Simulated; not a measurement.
# Sb4H2Sc2, a composed functional: a self-consistent calculation at fixed positions

Program: an electronic-structure code (development build), plane waves with its own PAW datasets. The cell is a known structure type with other elements put in, at an estimated volume. It was generated, and needn't be a real material.

## Input

Lengths are in Å, energies in eV and positions fractional. Keys for the starting density, mixing and convergence are left out.

```yaml
crystal:
  lattice:
    - [4.386241, 0.0, 0.0]
    - [2.193121, -5.189172, 0.0]
    - [0.0, 0.0, -7.02646]
  atoms:
    - { symbol: Sb, position: [0.364, 0.272, 0.05] }
    - { symbol: Sb, position: [0.636, 0.728, 0.55] }
    - { symbol: Sb, position: [0.636, 0.728, 0.95] }
    - { symbol: Sb, position: [0.364, 0.272, 0.45] }
    - { symbol: H, position: [0.204, 0.592, 0.75] }
    - { symbol: H, position: [0.796, 0.408, 0.25] }
    - { symbol: Sc, position: [0.915, 0.17, 0.75] }
    - { symbol: Sc, position: [0.085, 0.83, 0.25] }
kpoints:
  mp_grid: { grid: [3, 2, 2], shift: [0, 0, 0] }
magnetization:
  spin_polarized: false
scf:
  occupations: { method: fermi_dirac }
hamiltonian:
  pseudopotentials: { kind: paw }
  xc: { exchange: pbe, correlation: pbe, exx: { coeff: 0.437 } }
basis:
  ecutwfc: 420
```

## Result

The hybrid ran on the mesh above. Its free energy and density were then corrected to a 5×4×3 mesh, by adding the change that a PBE run showed between the two meshes.

- Free energy: -30265.6603 eV per cell, -3783.2075 eV per atom (its zero depends on the PAW datasets)
- Valence electrons: 84
- k-points at the start of the run: 8
- Spin: not polarised

Electrons near each atom are the smooth valence density's integral over a sphere (radii in Å: Sb 1.40, H 0.66, Sc 1.40). The spheres may overlap, only waves up to 11 Å⁻¹ are summed, and the values aren't ionic charges.

| Atom | Electrons |
|---|---|
| Sb 1 | 13.09 |
| Sb 2 | 13.09 |
| Sb 3 | 13.09 |
| Sb 4 | 13.09 |
| H 5 | 0.53 |
| H 6 | 0.53 |
| Sc 7 | 9.24 |
| Sc 8 | 9.24 |

Long-wave Fourier components of the smooth valence density, as its integral over the cell times exp(-iG·r), in electrons:

| h k l | d, Å | Re | Im |
|---|---|---|---|
| 0 1 0 | 5.189 | 0.06 | 0.00 |
| 0 1 1 | 4.174 | -0.80 | 0.00 |
| 0 1 -1 | 4.174 | 0.80 | 0.00 |
| 1 1 0 | 4.040 | -14.9 | 0.00 |
| 1 0 0 | 4.040 | -14.9 | 0.00 |
| 0 0 2 | 3.513 | 16.9 | 0.00 |
| 1 1 1 | 3.502 | 14.8 | 0.00 |
| 1 1 -1 | 3.502 | -14.8 | 0.00 |
| 1 0 1 | 3.502 | -14.8 | 0.00 |
| 1 0 -1 | 3.502 | 14.8 | 0.00 |
| 0 1 2 | 2.909 | -8.35 | 0.00 |
| 0 1 -2 | 2.909 | -8.35 | 0.00 |
| 1 2 0 | 2.716 | 25.7 | 0.00 |
| 1 -1 0 | 2.716 | 25.7 | 0.00 |

This state isn't known to be the ground state.
